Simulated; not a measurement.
# Ce2Si2Os2TbHPd3, r2SCAN: a self-consistent calculation at fixed positions

Program: an electronic-structure code (development build), plane waves with its own PAW datasets. The cell is a stack of two films. It was generated, and needn't be a real material.

## Input

Lengths are in Å, energies in eV and positions fractional. Keys for the starting density, mixing and convergence are left out.

```yaml
crystal:
  lattice:
    - [4.251203, 0.015435, -0.023053]
    - [0.015435, 4.212738, -0.035687]
    - [-0.067479, -0.104461, 11.906637]
  atoms:
    - { symbol: Ce, position: [0.934999, 0.562706, 0.1135] }
    - { symbol: Ce, position: [0.4328, 0.05557, 0.474668] }
    - { symbol: Si, position: [0.937278, 0.519007, 0.377827] }
    - { symbol: Si, position: [0.388164, 0.018746, 0.197371] }
    - { symbol: Os, position: [0.451729, 0.526996, 0.287968] }
    - { symbol: Os, position: [0.909511, 0.041113, 0.282604] }
    - { symbol: Tb, position: [0.578844, 0.633704, 0.858592] }
    - { symbol: H, position: [0.067698, 0.155998, 0.707774] }
    - { symbol: Pd, position: [0.565389, 0.146476, 0.693969] }
    - { symbol: Pd, position: [0.061899, 0.639551, 0.689669] }
    - { symbol: Pd, position: [0.06968, 0.121126, 0.881731] }
kpoints:
  mp_grid: { grid: [4, 4, 2], shift: [0.0, 0.5, 0.5] }
magnetization:
  spin_polarized: false
scf:
  occupations: { method: methfessel_paxton, width: 0.0685 }
hamiltonian:
  pseudopotentials: { kind: paw }
  xc: r2scan
basis:
  ecutwfc: 500
```

## Result

- Free energy: -68181.9068 eV per cell, -6198.3552 eV per atom (its zero depends on the PAW datasets)
- Energy extrapolated to zero smearing: -68181.9080 eV per cell
- Valence electrons: 138
- k-points at the start of the run: 16
- Spin: not polarised

Electrons near each atom are the smooth valence density's integral over a sphere (radii in Å: Ce 1.40, Si 1.40, Os 1.40, Tb 1.40, H 0.66, Pd 1.40). The spheres may overlap, only waves up to 11 Å⁻¹ are summed, and the values aren't ionic charges.

| Atom | Electrons |
|---|---|
| Ce 1 | 9.43 |
| Ce 2 | 9.35 |
| Si 3 | 4.08 |
| Si 4 | 4.16 |
| Os 5 | 15.32 |
| Os 6 | 15.36 |
| Tb 7 | 16.84 |
| H 8 | 0.56 |
| Pd 9 | 17.32 |
| Pd 10 | 17.19 |
| Pd 11 | 17.25 |

Long-wave Fourier components of the smooth valence density, as its integral over the cell times exp(-iG·r), in electrons:

| h k l | d, Å | Re | Im |
|---|---|---|---|
| 0 0 1 | 11.905 | 0.81 | 14.3 |
| 0 0 2 | 5.952 | -43.7 | 16.8 |
| 1 0 0 | 4.251 | 0.43 | 2.87 |
| 0 1 0 | 4.212 | 0.70 | -1.02 |
| 1 0 -1 | 4.017 | 8.48 | 5.14 |
| 0 1 -1 | 3.993 | -6.12 | 1.15 |
| 1 0 1 | 3.990 | 12.9 | 1.21 |
| 0 0 3 | 3.968 | 8.79 | 13.0 |
| 0 1 1 | 3.950 | -6.46 | 5.75 |
| 1 0 -2 | 3.478 | 0.51 | 0.53 |
| 0 1 -2 | 3.467 | 3.05 | -7.32 |
| 1 0 2 | 3.442 | 1.07 | -11.1 |
| 0 1 2 | 3.411 | 7.42 | 2.80 |
| 1 1 0 | 3.003 | 7.58 | 2.44 |

This state isn't known to be the ground state.
